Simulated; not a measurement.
# Tl2Y2Cd2Se6, r2SCAN: a self-consistent calculation at fixed positions

Program: an electronic-structure code (development build), plane waves with its own PAW datasets. The cell is a known structure type with other elements put in, then strained and with its atoms displaced. It was generated, and needn't be a real material.

## Input

Lengths are in Å, energies in eV and positions fractional. Keys for the starting density, mixing and convergence are left out.

```yaml
crystal:
  lattice:
    - [4.065707, 0.010313, -0.06321]
    - [2.01361, -7.5146, 0.045816]
    - [0.164996, 0.108298, -10.477882]
  atoms:
    - { symbol: Tl, position: [0.732095, 0.507123, 0.755628] }
    - { symbol: Tl, position: [0.278768, 0.484746, 0.24842] }
    - { symbol: "Y", position: [0.989332, 0.004583, 0.999238] }
    - { symbol: "Y", position: [0.985675, 0.00156, 0.492661] }
    - { symbol: Cd, position: [0.452196, 0.079054, 0.746729] }
    - { symbol: Cd, position: [0.53173, 0.92361, 0.255688] }
    - { symbol: Se, position: [0.370794, 0.24379, 0.958216] }
    - { symbol: Se, position: [0.59479, 0.755249, 0.450896] }
    - { symbol: Se, position: [0.628168, 0.757722, 0.053427] }
    - { symbol: Se, position: [0.360897, 0.246771, 0.545697] }
    - { symbol: Se, position: [0.069858, 0.87864, 0.746563] }
    - { symbol: Se, position: [0.941819, 0.115604, 0.256885] }
kpoints:
  mp_grid: { grid: [5, 3, 2], shift: [0.5, 0.5, 0.5] }
magnetization:
  spin_polarized: false
scf:
  occupations: { method: gaussian, width: 0.047 }
  lower_state_search: "off"
hamiltonian:
  pseudopotentials: { kind: paw }
  xc: r2scan
basis:
  ecutwfc: 500
```

## Result

- Free energy: -80055.3961 eV per cell, -6671.2830 eV per atom (its zero depends on the PAW datasets)
- Energy extrapolated to zero smearing: -80055.3961 eV per cell
- Valence electrons: 184
- k-points at the start of the run: 15
- Spin: not polarised

Electrons near each atom are the smooth valence density's integral over a sphere (radii in Å: Tl 1.40, Y 1.40, Cd 1.40, Se 1.40). The spheres may overlap, only waves up to 11 Å⁻¹ are summed, and the values aren't ionic charges.

| Atom | Electrons |
|---|---|
| Tl 1 | 11.11 |
| Tl 2 | 11.11 |
| Y 3 | 8.89 |
| Y 4 | 8.96 |
| Cd 5 | 19.04 |
| Cd 6 | 19.14 |
| Se 7 | 15.19 |
| Se 8 | 15.22 |
| Se 9 | 15.20 |
| Se 10 | 15.19 |
| Se 11 | 15.27 |
| Se 12 | 15.36 |

Long-wave Fourier components of the smooth valence density, as its integral over the cell times exp(-iG·r), in electrons:

| h k l | d, Å | Re | Im |
|---|---|---|---|
| 0 0 1 | 10.472 | -1.56 | -1.80 |
| 0 1 0 | 7.519 | 52.7 | -0.81 |
| 0 1 -1 | 6.168 | -14.3 | 0.73 |
| 0 1 1 | 6.049 | 11.1 | -1.29 |
| 0 0 2 | 5.236 | -19.9 | 1.28 |
| 0 1 -2 | 4.339 | -13.7 | -2.47 |
| 0 1 2 | 4.256 | -13.2 | -0.20 |
| 1 0 0 | 3.928 | -32.1 | -3.90 |
| 1 1 0 | 3.919 | -28.0 | -3.22 |
| 0 2 0 | 3.759 | -0.74 | 0.69 |
| 1 0 1 | 3.721 | 11.8 | 4.02 |
| 1 1 1 | 3.700 | -10.3 | 1.60 |
| 1 1 -1 | 3.641 | 7.31 | 2.43 |
| 1 0 -1 | 3.636 | -9.63 | 0.43 |

This state isn't known to be the ground state.
